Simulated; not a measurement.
# DyRu2Si2, r2SCAN: a self-consistent calculation at fixed positions

Program: an electronic-structure code (development build), plane waves with its own PAW datasets. The cell is strained, with displaced atoms. It was generated, and needn't be a real material.

## Input

Lengths are in Å, energies in eV and positions fractional. Keys for the starting density, mixing and convergence are left out.

```yaml
crystal:
  lattice:
    - [0.024531, 4.108069, -0.006656]
    - [4.125127, 0.024531, -0.006075]
    - [2.081742, 2.073873, -4.696137]
  atoms:
    - { symbol: Dy, position: [0.978423, 0.026991, 0.995768] }
    - { symbol: Ru, position: [0.761271, 0.269281, 0.476422] }
    - { symbol: Ru, position: [0.225912, 0.757111, 0.515043] }
    - { symbol: Si, position: [0.362051, 0.384624, 0.265438] }
    - { symbol: Si, position: [0.675186, 0.63374, 0.682873] }
kpoints:
  mp_grid: { grid: [5, 5, 4], shift: [0.0, 0.0, 0.0] }
magnetization:
  spin_polarized: false
scf:
  occupations: { method: gaussian, width: 0.0501 }
  lower_state_search: standard
hamiltonian:
  pseudopotentials: { kind: paw }
  xc: r2scan
basis:
  ecutwfc: 500
```

## Result

- Free energy: -23676.3169 eV per cell, -4735.2634 eV per atom (its zero depends on the PAW datasets)
- Energy extrapolated to zero smearing: -23676.3054 eV per cell
- Valence electrons: 60
- k-points at the start of the run: 51
- Spin: not polarised

Electrons near each atom are the smooth valence density's integral over a sphere (radii in Å: Dy 1.40, Ru 1.40, Si 1.40). The spheres may overlap, only waves up to 11 Å⁻¹ are summed, and the values aren't ionic charges.

| Atom | Electrons |
|---|---|
| Dy 1 | 17.84 |
| Ru 2 | 15.81 |
| Ru 3 | 15.82 |
| Si 4 | 4.13 |
| Si 5 | 4.66 |

Long-wave Fourier components of the smooth valence density, as its integral over the cell times exp(-iG·r), in electrons:

| h k l | d, Å | Re | Im |
|---|---|---|---|
| 0 0 1 | 4.690 | -10.9 | -0.45 |
| 0 1 1 | 3.780 | 10.7 | -2.18 |
| 0 1 0 | 3.772 | 10.8 | -2.24 |
| 1 0 1 | 3.767 | 12.2 | 2.26 |
| 1 0 0 | 3.758 | 15.0 | 2.32 |
| 1 1 1 | 2.928 | -4.59 | 0.18 |
| 1 -1 0 | 2.893 | -4.98 | 1.21 |
| 0 1 2 | 2.495 | 15.1 | -1.07 |
| 1 0 2 | 2.492 | 9.59 | 2.03 |
| 1 1 2 | 2.489 | 26.3 | 0.35 |
| 0 1 -1 | 2.488 | 14.1 | -2.60 |
| 1 0 -1 | 2.484 | 8.10 | 0.84 |
| 1 1 0 | 2.479 | 26.1 | -1.00 |
| 1 -1 1 | 2.463 | 25.5 | 5.86 |

This state isn't known to be the ground state.
